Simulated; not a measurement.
# Pt2C2O6, PBE: a self-consistent calculation at fixed positions

Program: an electronic-structure code (development build), plane waves with its own PAW datasets. The cell is a known structure type with other elements put in, at an estimated volume. It was generated, and needn't be a real material.

## Input

Lengths are in Å, energies in eV and positions fractional. Keys for the starting density, mixing and convergence are left out.

```yaml
crystal:
  lattice:
    - [2.247691, 3.893114, 0.0]
    - [-2.247691, 3.893114, 0.0]
    - [-2.247691, 1.297702, 4.170803]
  atoms:
    - { symbol: Pt, position: [0.359, 0.282, 0.077] }
    - { symbol: Pt, position: [0.641, 0.718, 0.923] }
    - { symbol: C, position: [0.15363, 0.69274, 0.46089] }
    - { symbol: C, position: [0.84637, 0.30726, 0.53911] }
    - { symbol: O, position: [0.5606, 0.2231, 0.7308] }
    - { symbol: O, position: [0.2163, 0.8298, 0.7308] }
    - { symbol: O, position: [0.9539, 0.4855, 0.7308] }
    - { symbol: O, position: [0.4394, 0.7769, 0.2692] }
    - { symbol: O, position: [0.7837, 0.1702, 0.2692] }
    - { symbol: O, position: [0.0461, 0.5145, 0.2692] }
kpoints:
  mp_grid: { grid: [5, 5, 4], shift: [0.0, 0.5, 0.0] }
magnetization:
  spin_polarized: false
scf:
  occupations: { method: fermi_dirac }
  lower_state_search: "off"
hamiltonian:
  pseudopotentials: { kind: paw }
  xc: pbe
basis:
  ecutwfc: 420
```

## Result

- Free energy: -28921.5995 eV per cell, -2892.1599 eV per atom (its zero depends on the PAW datasets)
- Energy extrapolated to zero smearing: -28921.5227 eV per cell
- Valence electrons: 80
- k-points at the start of the run: 51
- Spin: not polarised

Electrons near each atom are the smooth valence density's integral over a sphere (radii in Å: Pt 1.40, C 1.06, O 0.95). The spheres may overlap, only waves up to 11 Å⁻¹ are summed, and the values aren't ionic charges.

| Atom | Electrons |
|---|---|
| Pt 1 | 18.70 |
| Pt 2 | 18.70 |
| C 3 | 3.82 |
| C 4 | 3.82 |
| O 5 | 5.92 |
| O 6 | 5.92 |
| O 7 | 5.92 |
| O 8 | 5.92 |
| O 9 | 5.92 |
| O 10 | 5.92 |

Long-wave Fourier components of the smooth valence density, as its integral over the cell times exp(-iG·r), in electrons:

| h k l | d, Å | Re | Im |
|---|---|---|---|
| 0 0 1 | 4.171 | 14.8 | 0.00 |
| 0 1 1 | 3.717 | -10.8 | 0.00 |
| 1 1 0 | 3.717 | -10.8 | 0.00 |
| 1 0 0 | 3.717 | -10.8 | 0.00 |
| 0 1 0 | 3.305 | -9.46 | 0.00 |
| 1 1 1 | 3.305 | -9.46 | 0.00 |
| 1 0 -1 | 3.305 | -9.46 | 0.00 |
| 0 1 2 | 2.438 | -16.0 | 0.00 |
| 1 1 -1 | 2.438 | -16.0 | 0.00 |
| 1 0 1 | 2.438 | -16.0 | 0.00 |
| 1 2 1 | 2.248 | 8.50 | 0.00 |
| 1 -1 -1 | 2.248 | 8.50 | 0.00 |
| 2 1 0 | 2.248 | 8.50 | 0.00 |
| 1 0 -2 | 2.105 | 3.20 | 0.00 |

This state isn't known to be the ground state.
